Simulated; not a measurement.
# S2LaRb, a composed functional: a self-consistent calculation at fixed positions

Program: an electronic-structure code (development build), plane waves with its own PAW datasets. The cell is a known structure type with other elements put in, then strained and with its atoms displaced. It was generated, and needn't be a real material.

## Input

Lengths are in Å, energies in eV and positions fractional. Keys for the starting density, mixing and convergence are left out.

```yaml
crystal:
  lattice:
    - [4.208501, -0.029267, 0.06306]
    - [-2.129596, 3.759493, -0.136382]
    - [-1.998456, 1.043579, 8.132735]
  atoms:
    - { symbol: S, position: [0.224452, 0.740104, 0.696559] }
    - { symbol: S, position: [0.750044, 0.188402, 0.289036] }
    - { symbol: La, position: [0.476376, 0.468283, 0.506164] }
    - { symbol: Rb, position: [0.014607, 0.023856, 0.010004] }
kpoints:
  mp_grid: { grid: [5, 5, 3], shift: [0.5, 0.5, 0.0] }
magnetization:
  spin_polarized: false
scf:
  occupations: { method: fermi_dirac }
  lower_state_search: "off"
hamiltonian:
  pseudopotentials: { kind: paw }
  xc: { exchange: { slater: 0.44, b88: 0.56 }, correlation: vwn5 }
basis:
  ecutwfc: 420
```

## Result

- Free energy: -11286.3373 eV per cell, -2821.5843 eV per atom (its zero depends on the PAW datasets)
- Energy extrapolated to zero smearing: -11286.3373 eV per cell
- Valence electrons: 32
- k-points at the start of the run: 38
- Spin: not polarised

Electrons near each atom are the smooth valence density's integral over a sphere (radii in Å: S 1.32, La 1.40, Rb 1.40). The spheres may overlap, only waves up to 11 Å⁻¹ are summed, and the values aren't ionic charges.

| Atom | Electrons |
|---|---|
| S 1 | 5.35 |
| S 2 | 5.31 |
| La 3 | 8.13 |
| Rb 4 | 7.47 |

Long-wave Fourier components of the smooth valence density, as its integral over the cell times exp(-iG·r), in electrons:

| h k l | d, Å | Re | Im |
|---|---|---|---|
| 0 0 1 | 8.187 | -4.61 | -0.31 |
| 0 0 2 | 4.094 | 4.83 | -1.79 |
| 0 1 0 | 3.728 | 1.09 | -1.60 |
| 1 -1 -1 | 3.619 | 0.24 | 0.60 |
| 1 0 0 | 3.607 | 0.55 | -1.20 |
| 1 -1 0 | 3.582 | 3.49 | 1.03 |
| 0 1 1 | 3.525 | 3.34 | -2.08 |
| 1 0 -1 | 3.498 | 3.25 | 0.56 |
| 0 1 -1 | 3.275 | 14.7 | 1.68 |
| 1 0 1 | 3.133 | 14.1 | 0.48 |
| 1 -1 -2 | 3.091 | 13.7 | -0.38 |
| 1 -1 1 | 3.025 | 2.96 | 0.07 |
| 1 0 -2 | 2.931 | 2.78 | -0.79 |
| 0 1 2 | 2.901 | 2.08 | -0.89 |

This state isn't known to be the ground state.
